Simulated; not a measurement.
# LuRu2Si2, a composed functional: a self-consistent calculation at fixed positions

Program: an electronic-structure code (development build), plane waves with its own PAW datasets. The cell is strained, with displaced atoms. It was generated, and needn't be a real material.

## Input

Lengths are in Å, energies in eV and positions fractional. Keys for the starting density, mixing and convergence are left out.

```yaml
crystal:
  lattice:
    - [-0.009868, 4.194662, -0.052852]
    - [4.175461, -0.009868, -0.020682]
    - [2.106356, 2.152599, -4.77423]
  atoms:
    - { symbol: Lu, position: [0.999241, 0.021641, 0.020612] }
    - { symbol: Ru, position: [0.766824, 0.262688, 0.510981] }
    - { symbol: Ru, position: [0.251887, 0.751159, 0.527299] }
    - { symbol: Si, position: [0.356251, 0.263825, 0.396785] }
    - { symbol: Si, position: [0.716064, 0.720277, 0.52974] }
kpoints:
  mp_grid: { grid: [5, 5, 4], shift: [0.0, 0.5, 0.5] }
magnetization:
  spin_polarized: false
scf:
  occupations: { method: methfessel_paxton, width: 0.0377 }
  lower_state_search: "off"
hamiltonian:
  pseudopotentials: { kind: paw }
  xc: { exchange: slater, correlation: lda }
basis:
  ecutwfc: 420
```

## Result

- Free energy: -27223.3164 eV per cell, -5444.6633 eV per atom (its zero depends on the PAW datasets)
- Energy extrapolated to zero smearing: -27223.3165 eV per cell
- Valence electrons: 65
- k-points at the start of the run: 50
- Spin: not polarised

Electrons near each atom are the smooth valence density's integral over a sphere (radii in Å: Lu 1.40, Ru 1.40, Si 1.40). The spheres may overlap, only waves up to 11 Å⁻¹ are summed, and the values aren't ionic charges.

| Atom | Electrons |
|---|---|
| Lu 1 | 22.96 |
| Ru 2 | 16.19 |
| Ru 3 | 16.24 |
| Si 4 | 5.16 |
| Si 5 | 5.93 |

Long-wave Fourier components of the smooth valence density, as its integral over the cell times exp(-iG·r), in electrons:

| h k l | d, Å | Re | Im |
|---|---|---|---|
| 0 0 1 | 4.736 | -9.25 | -0.65 |
| 1 0 1 | 3.871 | 19.6 | -2.49 |
| 0 1 1 | 3.835 | 17.4 | -5.40 |
| 0 1 0 | 3.807 | 17.8 | -2.57 |
| 1 0 0 | 3.799 | 18.9 | 0.44 |
| 1 -1 0 | 2.966 | -0.51 | 2.05 |
| 1 1 1 | 2.952 | -0.24 | 0.11 |
| 1 0 2 | 2.554 | 14.3 | -3.55 |
| 1 1 2 | 2.534 | 28.4 | -11.7 |
| 0 1 2 | 2.531 | 15.8 | -5.80 |
| 1 -1 1 | 2.526 | 30.2 | -1.80 |
| 0 1 -1 | 2.506 | 17.1 | -0.03 |
| 1 -1 -1 | 2.502 | 29.8 | 6.18 |
| 1 0 -1 | 2.492 | 14.2 | 1.63 |

This state isn't known to be the ground state.
